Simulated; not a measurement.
# Ir3FeDy, PBEsol with spin-orbit coupling: a self-consistent calculation at fixed positions

Program: an electronic-structure code (development build), plane waves with its own PAW datasets. The cell is a known structure type with other elements put in, at an estimated volume. It was generated, and needn't be a real material.

## Input

Lengths are in Å, energies in eV and positions fractional. Keys for the starting density, mixing and convergence are left out.

```yaml
crystal:
  lattice:
    - [4.08216711, 0.0, 0.0]
    - [0.0, 4.08216711, 0.0]
    - [0.0, 0.0, 4.08216711]
  atoms:
    - { symbol: Ir, position: [0.5, 0.5, 0.0], spin: 1, spin_axis: [-0.71046, -0.67071, 0.21305] }
    - { symbol: Ir, position: [0.0, 0.5, 0.5], spin: 1, spin_axis: [-0.71046, -0.67071, 0.21305] }
    - { symbol: Ir, position: [0.5, 0.0, 0.5], spin: 1, spin_axis: [-0.71046, -0.67071, 0.21305] }
    - { symbol: Fe, position: [0.5, 0.5, 0.5], spin: 4, spin_axis: [-0.71046, -0.67071, 0.21305] }
    - { symbol: Dy, position: [0.0, 0.0, 0.0], spin: 5, spin_axis: [-0.71046, -0.67071, 0.21305] }
kpoints:
  mp_grid: { grid: [5, 5, 5], shift: [0.5, 0.5, 0.5] }
magnetization:
  noncollinear: true
  spin_orbit: true
scf:
  occupations: { method: gaussian, width: 0.2324 }
hamiltonian:
  pseudopotentials: { kind: paw_fr }
  xc: pbesol
basis:
  ecutwfc: 420
```

## Result

- Free energy: -50440.6591 eV per cell, -10088.1318 eV per atom (its zero depends on the PAW datasets)
- Energy extrapolated to zero smearing: -50440.5145 eV per cell
- Valence electrons: 87
- k-points at the start of the run: 63
- Spin: spinor wavefunctions
- Total spin moment of the cell: about (-3.3, -3.3, 0.0) μB

Electrons near each atom are the smooth valence density's integral over a sphere (radii in Å: Ir 1.40, Fe 1.40, Dy 1.40). The spheres may overlap, only waves up to 11 Å⁻¹ are summed, and the values aren't ionic charges. The spin moments are the program's own, under a smooth weight round each atom that overlaps its neighbours', so an atom can show some of a neighbour's spin and they needn't add up to the total.

| Atom | Electrons | Spin moment (x, y, z), μB |
|---|---|---|
| Ir 1 | 16.86 | -0.01, -0.01, 0.00 |
| Ir 2 | 16.86 | -0.01, -0.01, 0.00 |
| Ir 3 | 16.86 | -0.01, -0.01, 0.00 |
| Fe 4 | 20.23 | 0.11, 0.11, 0.00 |
| Dy 5 | 18.20 | -3.23, -3.23, 0.03 |

Long-wave Fourier components of the smooth valence density, as its integral over the cell times exp(-iG·r), in electrons:

| h k l | d, Å | Re | Im |
|---|---|---|---|
| 0 0 1 | 4.082 | -10.6 | 0.00 |
| 0 1 0 | 4.082 | -10.6 | 0.00 |
| 1 0 0 | 4.082 | -10.6 | 0.00 |
| 0 1 1 | 2.886 | 13.8 | 0.00 |
| 0 1 -1 | 2.886 | 13.8 | 0.00 |
| 1 0 1 | 2.886 | 13.8 | 0.00 |
| 1 0 -1 | 2.886 | 13.8 | 0.00 |
| 1 1 0 | 2.886 | 13.8 | 0.00 |
| 1 -1 0 | 2.886 | 13.8 | 0.00 |
| 1 1 1 | 2.357 | 22.8 | 0.00 |
| 1 1 -1 | 2.357 | 22.8 | 0.00 |
| 1 -1 1 | 2.357 | 22.8 | 0.00 |
| 1 -1 -1 | 2.357 | 22.8 | 0.00 |
| 0 0 2 | 2.041 | 34.9 | 0.00 |

This state isn't known to be the ground state. An open f shell has many self-consistent states, and a run often ends in a higher one.
